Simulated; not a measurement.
# EuO3, r2SCAN: a self-consistent calculation at fixed positions

Program: an electronic-structure code (development build), plane waves with its own PAW datasets. The system is an isolated atom, molecule or cluster in a periodic box.

## Input

Lengths are in Å, energies in eV and positions fractional. Keys for the starting density, mixing and convergence are left out.

```yaml
crystal:
  lattice:
    - [14.206367, 0.0, 0.0]
    - [0.0, 13.711581, 0.0]
    - [0.0, 0.0, 13.169444]
  atoms:
    - { symbol: Eu, position: [0.498165829, 0.541018858, 0.520751163] }
    - { symbol: O, position: [0.555130171, 0.389870024, 0.594080488] }
    - { symbol: O, position: [0.376291425, 0.494256792, 0.405919512] }
    - { symbol: O, position: [0.623708575, 0.610129976, 0.423387029] }
kpoints:
  mp_grid: { grid: [1, 1, 1], shift: [0.0, 0.0, 0.0] }
magnetization:
  spin_polarized: false
scf:
  occupations: { method: cold, width: 0.0338 }
  lower_state_search: standard
hamiltonian:
  pseudopotentials: { kind: paw }
  xc: r2scan
basis:
  ecutwfc: 500
```

## Result

- Free energy: -10467.5509 eV per cell, -2616.8877 eV per atom (its zero depends on the PAW datasets)
- Energy extrapolated to zero smearing: -10467.5471 eV per cell
- Valence electrons: 35
- k-points at the start of the run: 1
- Spin: not polarised

Electrons near each atom are the smooth valence density's integral over a sphere (radii in Å: Eu 1.40, O 0.95). The spheres may overlap, only waves up to 11 Å⁻¹ are summed, and the values aren't ionic charges.

| Atom | Electrons |
|---|---|
| Eu 1 | 14.54 |
| O 2 | 5.28 |
| O 3 | 5.29 |
| O 4 | 5.29 |

Long-wave Fourier components of the smooth valence density, as its integral over the cell times exp(-iG·r), in electrons:

| h k l | d, Å | Re | Im |
|---|---|---|---|
| 1 0 0 | 14.206 | -30.2 | 2.01 |
| 0 1 0 | 13.712 | -30.8 | 3.60 |
| 0 0 1 | 13.169 | -31.2 | -1.02 |
| 1 1 0 | 9.866 | 25.2 | -3.15 |
| 1 -1 0 | 9.866 | 28.3 | 2.20 |
| 1 0 1 | 9.658 | 25.6 | -2.46 |
| 1 0 -1 | 9.658 | 28.7 | -1.23 |
| 0 1 1 | 9.498 | 31.0 | -2.57 |
| 0 1 -1 | 9.498 | 24.1 | -4.94 |
| 1 1 1 | 7.896 | -23.7 | 5.82 |
| 1 1 -1 | 7.896 | -21.6 | 1.11 |
| 1 -1 1 | 7.896 | -21.0 | -4.18 |
| 1 -1 -1 | 7.896 | -30.0 | -0.59 |
| 2 0 0 | 7.103 | 19.0 | -3.56 |

A later search on this cell and these settings reached a state 1.2 meV per atom lower, so the state above isn't the ground state.
